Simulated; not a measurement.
# O8P2Cl2InSn3, PBEsol: a self-consistent calculation at fixed positions

Program: an electronic-structure code (development build), plane waves with its own PAW datasets. The cell is a crystal's, with a point defect. It was generated, and needn't be a real material.

## Input

Lengths are in Å, energies in eV and positions fractional. Keys for the starting density, mixing and convergence are left out.

```yaml
crystal:
  lattice:
    - [-13.472455, 0.06387, -0.385723]
    - [0.135231, 0.155843, 4.889302]
    - [0.04713, 4.472138, 2.587228]
  atoms:
    - { symbol: O, position: [0.841823, 0.279148, 0.610427] }
    - { symbol: O, position: [0.154782, 0.898338, 0.399973] }
    - { symbol: O, position: [0.65385, 0.272769, 0.618001] }
    - { symbol: O, position: [0.332037, 0.90449, 0.403473] }
    - { symbol: O, position: [0.755404, 0.95341, 0.090437] }
    - { symbol: O, position: [0.242973, 0.034321, 0.89702] }
    - { symbol: P, position: [0.755688, 0.049443, 0.729544] }
    - { symbol: P, position: [0.254036, 0.775727, 0.281305] }
    - { symbol: Cl, position: [0.99637, 0.501683, 0.001716] }
    - { symbol: Cl, position: [0.493149, 0.524109, 0.975983] }
    - { symbol: O, position: [0.756139, 0.77326, 0.641534] }
    - { symbol: O, position: [0.241252, 0.438876, 0.335571] }
    - { symbol: In, position: [0.881624, 0.816992, 0.39289] }
    - { symbol: Sn, position: [0.113921, 0.184894, 0.636153] }
    - { symbol: Sn, position: [0.62071, 0.825792, 0.38671] }
    - { symbol: Sn, position: [0.385161, 0.209076, 0.601036] }
kpoints:
  mp_grid: { grid: [2, 4, 4], shift: [0.0, 0.0, 0.0] }
magnetization:
  spin_polarized: false
scf:
  occupations: { method: cold, width: 0.2919 }
  lower_state_search: "off"
hamiltonian:
  pseudopotentials: { kind: paw }
  xc: pbesol
basis:
  ecutwfc: 420
```

## Result

- Free energy: -31465.3139 eV per cell, -1966.5821 eV per atom (its zero depends on the PAW datasets)
- Energy extrapolated to zero smearing: -31465.2971 eV per cell
- Valence electrons: 127
- k-points at the start of the run: 20
- Spin: not polarised

Electrons near each atom are the smooth valence density's integral over a sphere (radii in Å: O 0.95, P 1.39, Cl 1.28, In 1.40, Sn 1.40). The spheres may overlap, only waves up to 11 Å⁻¹ are summed, and the values aren't ionic charges.

| Atom | Electrons |
|---|---|
| O 1 | 5.93 |
| O 2 | 5.64 |
| O 3 | 5.67 |
| O 4 | 5.88 |
| O 5 | 5.78 |
| O 6 | 5.77 |
| P 7 | 8.48 |
| P 8 | 8.60 |
| Cl 9 | 6.08 |
| Cl 10 | 6.13 |
| O 11 | 5.82 |
| O 12 | 5.90 |
| In 13 | 11.39 |
| Sn 14 | 12.11 |
| Sn 15 | 12.04 |
| Sn 16 | 11.98 |

Long-wave Fourier components of the smooth valence density, as its integral over the cell times exp(-iG·r), in electrons:

| h k l | d, Å | Re | Im |
|---|---|---|---|
| 1 0 0 | 13.456 | 0.89 | -0.34 |
| 2 0 0 | 6.728 | -22.4 | -0.53 |
| 3 0 0 | 4.485 | -1.88 | -1.02 |
| 0 0 1 | 4.387 | -35.1 | 2.67 |
| 0 1 1 | 4.384 | 16.8 | 1.23 |
| 1 -1 -1 | 4.225 | -18.2 | 0.54 |
| 1 0 1 | 4.186 | 0.00 | 0.45 |
| 1 0 -1 | 4.156 | 2.08 | -0.73 |
| 0 1 0 | 4.149 | 20.8 | 0.26 |
| 1 1 1 | 4.114 | 19.3 | 1.01 |
| 1 -1 0 | 4.027 | 17.4 | 0.41 |
| 1 1 0 | 3.906 | -15.4 | 0.16 |
| 2 -1 -1 | 3.751 | -17.0 | -0.28 |
| 2 0 1 | 3.695 | 10.9 | 1.25 |

This state isn't known to be the ground state.
